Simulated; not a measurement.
# P8K6, r2SCAN: a self-consistent calculation at fixed positions

Program: an electronic-structure code (development build), plane waves with its own PAW datasets. The cell is a known structure type with other elements put in, at an estimated volume. It was generated, and needn't be a real material.

## Input

Lengths are in Å, energies in eV and positions fractional. Keys for the starting density, mixing and convergence are left out.

```yaml
crystal:
  lattice:
    - [-4.426128, 4.426128, 4.426128]
    - [4.426128, -4.426128, 4.426128]
    - [4.426128, 4.426128, -4.426128]
  atoms:
    - { symbol: P, position: [0.166, 0.166, 0.166] }
    - { symbol: P, position: [0.834, 0.5, 0.0] }
    - { symbol: P, position: [0.5, 0.0, 0.334] }
    - { symbol: P, position: [0.0, 0.834, 0.5] }
    - { symbol: P, position: [0.334, 0.5, 0.0] }
    - { symbol: P, position: [0.666, 0.666, 0.666] }
    - { symbol: P, position: [0.0, 0.334, 0.5] }
    - { symbol: P, position: [0.5, 0.0, 0.834] }
    - { symbol: K, position: [0.25, 0.625, 0.375] }
    - { symbol: K, position: [0.375, 0.25, 0.625] }
    - { symbol: K, position: [0.75, 0.875, 0.125] }
    - { symbol: K, position: [0.125, 0.75, 0.875] }
    - { symbol: K, position: [0.625, 0.375, 0.25] }
    - { symbol: K, position: [0.875, 0.125, 0.75] }
kpoints:
  mp_grid: { grid: [3, 3, 3], shift: [0.0, 0.0, 0.0] }
magnetization:
  spin_polarized: false
scf:
  occupations: { method: fermi_dirac }
  lower_state_search: "off"
hamiltonian:
  pseudopotentials: { kind: paw }
  xc: r2scan
basis:
  ecutwfc: 500
```

## Result

- Free energy: -15318.4295 eV per cell, -1094.1735 eV per atom (its zero depends on the PAW datasets)
- Energy extrapolated to zero smearing: -15318.2612 eV per cell
- Valence electrons: 94
- k-points at the start of the run: 4
- Spin: not polarised

Electrons near each atom are the smooth valence density's integral over a sphere (radii in Å: P 1.39, K 1.40). The spheres may overlap, only waves up to 11 Å⁻¹ are summed, and the values aren't ionic charges.

| Atom | Electrons |
|---|---|
| P 1 | 3.99 |
| P 2 | 3.99 |
| P 3 | 3.99 |
| P 4 | 3.99 |
| P 5 | 3.99 |
| P 6 | 3.99 |
| P 7 | 3.99 |
| P 8 | 3.99 |
| K 9 | 7.97 |
| K 10 | 7.97 |
| K 11 | 7.97 |
| K 12 | 7.97 |
| K 13 | 7.97 |
| K 14 | 7.97 |

Long-wave Fourier components of the smooth valence density, as its integral over the cell times exp(-iG·r), in electrons:

| h k l | d, Å | Re | Im |
|---|---|---|---|
| 1 0 1 | 3.614 | 4.41 | 12.5 |
| 0 1 -2 | 3.614 | 4.41 | 12.5 |
| 0 2 -1 | 3.614 | -4.41 | 12.5 |
| 1 1 0 | 3.614 | 4.41 | 12.5 |
| 0 1 1 | 3.614 | 4.41 | 12.5 |
| 1 0 -2 | 3.614 | -4.41 | -12.5 |
| 1 1 -2 | 3.614 | -4.41 | -12.5 |
| 1 -2 0 | 3.614 | 4.41 | 12.5 |
| 1 -2 1 | 3.614 | -4.41 | -12.5 |
| 2 0 -1 | 3.614 | 4.41 | -12.5 |
| 2 -1 0 | 3.614 | -4.41 | 12.5 |
| 2 -1 -1 | 3.614 | -4.41 | 12.5 |
| 0 0 2 | 3.130 | -6.51 | 0.00 |
| 0 2 0 | 3.130 | -6.51 | 0.00 |

This state isn't known to be the ground state.
